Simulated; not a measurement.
# As4BrO6K, a composed functional: a self-consistent calculation at fixed positions

Program: an electronic-structure code (development build), plane waves with its own PAW datasets. The cell is strained, with displaced atoms. It was generated, and needn't be a real material.

## Input

Lengths are in Å, energies in eV and positions fractional. Keys for the starting density, mixing and convergence are left out.

```yaml
crystal:
  lattice:
    - [2.687128, 4.57658, -0.009035]
    - [-2.654618, 4.55781, -0.020136]
    - [0.01893, -0.028721, 9.245154]
  atoms:
    - { symbol: As, position: [0.335867, 0.33039, 0.210712] }
    - { symbol: As, position: [0.682146, 0.666554, 0.202746] }
    - { symbol: As, position: [0.353638, 0.335425, 0.791387] }
    - { symbol: As, position: [0.664984, 0.671458, 0.792104] }
    - { symbol: Br, position: [0.006731, 0.989556, 0.000768] }
    - { symbol: O, position: [0.50641, 0.500258, 0.320863] }
    - { symbol: O, position: [0.495847, 0.002064, 0.321291] }
    - { symbol: O, position: [0.990494, 0.507885, 0.317285] }
    - { symbol: O, position: [0.017141, 0.485617, 0.680598] }
    - { symbol: O, position: [0.502309, 0.993097, 0.69285] }
    - { symbol: O, position: [0.483835, 0.514189, 0.682485] }
    - { symbol: K, position: [0.994932, 0.012328, 0.494077] }
kpoints:
  mp_grid: { grid: [4, 4, 2], shift: [0.5, 0.0, 0.0] }
magnetization:
  spin_polarized: false
scf:
  occupations: { method: fermi_dirac }
  lower_state_search: "off"
hamiltonian:
  pseudopotentials: { kind: paw }
  xc: { exchange: slater, correlation: pbe }
basis:
  ecutwfc: 420
```

## Result

- Free energy: -26361.2263 eV per cell, -2196.7689 eV per atom (its zero depends on the PAW datasets)
- Energy extrapolated to zero smearing: -26361.2263 eV per cell
- Valence electrons: 112
- k-points at the start of the run: 16
- Spin: not polarised

Electrons near each atom are the smooth valence density's integral over a sphere (radii in Å: As 1.40, Br 1.40, O 0.95, K 1.40). The spheres may overlap, only waves up to 11 Å⁻¹ are summed, and the values aren't ionic charges.

| Atom | Electrons |
|---|---|
| As 1 | 14.75 |
| As 2 | 14.73 |
| As 3 | 15.08 |
| As 4 | 14.88 |
| Br 5 | 5.94 |
| O 6 | 5.62 |
| O 7 | 5.64 |
| O 8 | 5.69 |
| O 9 | 5.61 |
| O 10 | 5.75 |
| O 11 | 5.73 |
| K 12 | 7.76 |

Long-wave Fourier components of the smooth valence density, as its integral over the cell times exp(-iG·r), in electrons:

| h k l | d, Å | Re | Im |
|---|---|---|---|
| 0 0 1 | 9.245 | -1.24 | -0.04 |
| 1 0 0 | 4.625 | -23.9 | 0.77 |
| 0 0 2 | 4.622 | -51.0 | 0.81 |
| 0 1 0 | 4.597 | -23.0 | 0.36 |
| 1 1 0 | 4.567 | -23.0 | 0.95 |
| 1 0 1 | 4.137 | -3.18 | -1.82 |
| 1 0 -1 | 4.136 | -5.17 | 3.36 |
| 0 1 -1 | 4.127 | -2.98 | 1.31 |
| 0 1 1 | 4.105 | -4.00 | 1.02 |
| 1 1 -1 | 4.105 | -3.69 | -1.32 |
| 1 1 1 | 4.084 | -4.54 | 2.13 |
| 0 1 -2 | 3.271 | 31.2 | -1.09 |
| 1 0 2 | 3.270 | 32.8 | -1.43 |
| 1 0 -2 | 3.269 | 33.4 | 1.20 |

This state isn't known to be the ground state.
